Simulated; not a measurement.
# Ca2Na4O6, a composed functional: a self-consistent calculation at fixed positions

Program: an electronic-structure code (development build), plane waves with its own PAW datasets. The cell is a known structure type with other elements put in, at an estimated volume. It was generated, and needn't be a real material.

## Input

Lengths are in Å, energies in eV and positions fractional. Keys for the starting density, mixing and convergence are left out.

```yaml
crystal:
  lattice:
    - [10.690111, 0.0, 0.0]
    - [0.0, 4.460544, 0.0]
    - [0.0, 0.0, 3.765958]
  atoms:
    - { symbol: Ca, position: [0.25, 0.25, 0.3433] }
    - { symbol: Ca, position: [0.75, 0.75, 0.6567] }
    - { symbol: Na, position: [0.084, 0.75, 0.8466] }
    - { symbol: Na, position: [0.416, 0.75, 0.8466] }
    - { symbol: Na, position: [0.584, 0.25, 0.1534] }
    - { symbol: Na, position: [0.916, 0.25, 0.1534] }
    - { symbol: O, position: [0.079, 0.25, 0.871] }
    - { symbol: O, position: [0.421, 0.25, 0.871] }
    - { symbol: O, position: [0.579, 0.75, 0.129] }
    - { symbol: O, position: [0.921, 0.75, 0.129] }
    - { symbol: O, position: [0.25, 0.75, 0.585] }
    - { symbol: O, position: [0.75, 0.25, 0.415] }
kpoints:
  mp_grid: { grid: [2, 4, 5], shift: [0.5, 0.5, 0.5] }
magnetization:
  spin_polarized: false
scf:
  occupations: { method: cold, width: 0.1854 }
  lower_state_search: "off"
hamiltonian:
  pseudopotentials: { kind: paw }
  xc:
    exchange: { pbe: { weight: 1.0, kappa: 0.952, mu: 0.1877 } }
    correlation: pbesol
basis:
  ecutwfc: 420
```

## Result

- Free energy: -12964.1463 eV per cell, -1080.3455 eV per atom (its zero depends on the PAW datasets)
- Energy extrapolated to zero smearing: -12964.1447 eV per cell
- Valence electrons: 92
- k-points at the start of the run: 6
- Spin: not polarised

Electrons near each atom are the smooth valence density's integral over a sphere (radii in Å: Ca 1.40, Na 1.40, O 0.95). The spheres may overlap, only waves up to 11 Å⁻¹ are summed, and the values aren't ionic charges.

| Atom | Electrons |
|---|---|
| Ca 1 | 8.42 |
| Ca 2 | 8.42 |
| Na 3 | 8.83 |
| Na 4 | 8.83 |
| Na 5 | 8.83 |
| Na 6 | 8.83 |
| O 7 | 5.46 |
| O 8 | 5.46 |
| O 9 | 5.46 |
| O 10 | 5.46 |
| O 11 | 5.52 |
| O 12 | 5.52 |

Long-wave Fourier components of the smooth valence density, as its integral over the cell times exp(-iG·r), in electrons:

| h k l | d, Å | Re | Im |
|---|---|---|---|
| 2 0 0 | 5.345 | 0.93 | 0.00 |
| 1 1 0 | 4.117 | 1.59 | 0.00 |
| 1 -1 0 | 4.117 | -1.59 | 0.00 |
| 0 0 1 | 3.766 | 14.4 | 0.00 |
| 1 0 1 | 3.552 | 13.2 | 0.00 |
| 1 0 -1 | 3.552 | -13.2 | 0.00 |
| 2 0 1 | 3.079 | 28.8 | 0.00 |
| 2 0 -1 | 3.079 | 28.8 | 0.00 |
| 0 1 1 | 2.877 | -22.5 | 0.00 |
| 0 1 -1 | 2.877 | 22.5 | 0.00 |
| 3 1 0 | 2.784 | 10.9 | 0.00 |
| 3 -1 0 | 2.784 | -10.9 | 0.00 |
| 1 1 1 | 2.779 | 0.27 | 0.00 |
| 1 1 -1 | 2.779 | 0.27 | 0.00 |

This state isn't known to be the ground state.
